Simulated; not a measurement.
# CH4, r2SCAN: a self-consistent calculation at fixed positions

Program: an electronic-structure code (development build), plane waves with its own PAW datasets. The system is an isolated atom, molecule or cluster in a periodic box.

## Input

Lengths are in Å, energies in eV and positions fractional. Keys for the starting density, mixing and convergence are left out.

```yaml
crystal:
  lattice:
    - [9.100124, 0.0, 0.0]
    - [0.0, 9.241751, 0.0]
    - [0.0, 0.0, 8.91097]
  atoms:
    - { symbol: C, position: [0.476544368, 0.497195574, 0.504638063] }
    - { symbol: H, position: [0.46727476, 0.400439013, 0.584696405] }
    - { symbol: H, position: [0.59332884, 0.507203506, 0.465621624] }
    - { symbol: H, position: [0.40667116, 0.479952895, 0.415303595] }
    - { symbol: H, position: [0.446964635, 0.599560987, 0.567697634] }
kpoints:
  mp_grid: { grid: [1, 1, 1], shift: [0.0, 0.0, 0.0] }
magnetization:
  spin_polarized: false
scf:
  occupations: { method: gaussian, width: 0.051 }
  lower_state_search: "off"
hamiltonian:
  pseudopotentials: { kind: paw }
  xc: r2scan
basis:
  ecutwfc: 500
```

## Result

- Free energy: -316.5307 eV per cell, -63.3061 eV per atom (its zero depends on the PAW datasets)
- Energy extrapolated to zero smearing: -316.5307 eV per cell
- Valence electrons: 8
- k-points at the start of the run: 1
- Spin: not polarised

Electrons near each atom are the smooth valence density's integral over a sphere (radii in Å: C 1.06, H 0.66). The spheres may overlap, only waves up to 11 Å⁻¹ are summed, and the values aren't ionic charges.

| Atom | Electrons |
|---|---|
| C 1 | 4.53 |
| H 2 | 0.81 |
| H 3 | 0.84 |
| H 4 | 0.95 |
| H 5 | 0.82 |

Long-wave Fourier components of the smooth valence density, as its integral over the cell times exp(-iG·r), in electrons:

| h k l | d, Å | Re | Im |
|---|---|---|---|
| 0 1 0 | 9.242 | -7.24 | -0.14 |
| 1 0 0 | 9.100 | -7.17 | -1.05 |
| 0 0 1 | 8.911 | -7.21 | 0.30 |
| 1 1 0 | 6.484 | 6.46 | 1.06 |
| 1 -1 0 | 6.484 | 6.51 | 0.78 |
| 0 1 1 | 6.415 | 6.55 | -0.05 |
| 0 1 -1 | 6.415 | 6.54 | 0.25 |
| 1 0 1 | 6.367 | 6.55 | 0.55 |
| 1 0 -1 | 6.367 | 6.39 | 1.25 |
| 1 1 1 | 5.243 | -5.92 | -0.63 |
| 1 1 -1 | 5.243 | -5.80 | -1.13 |
| 1 -1 1 | 5.243 | -5.92 | -0.52 |
| 1 -1 -1 | 5.243 | -5.87 | -0.85 |
| 0 2 0 | 4.621 | 5.40 | 0.24 |

This state isn't known to be the ground state.
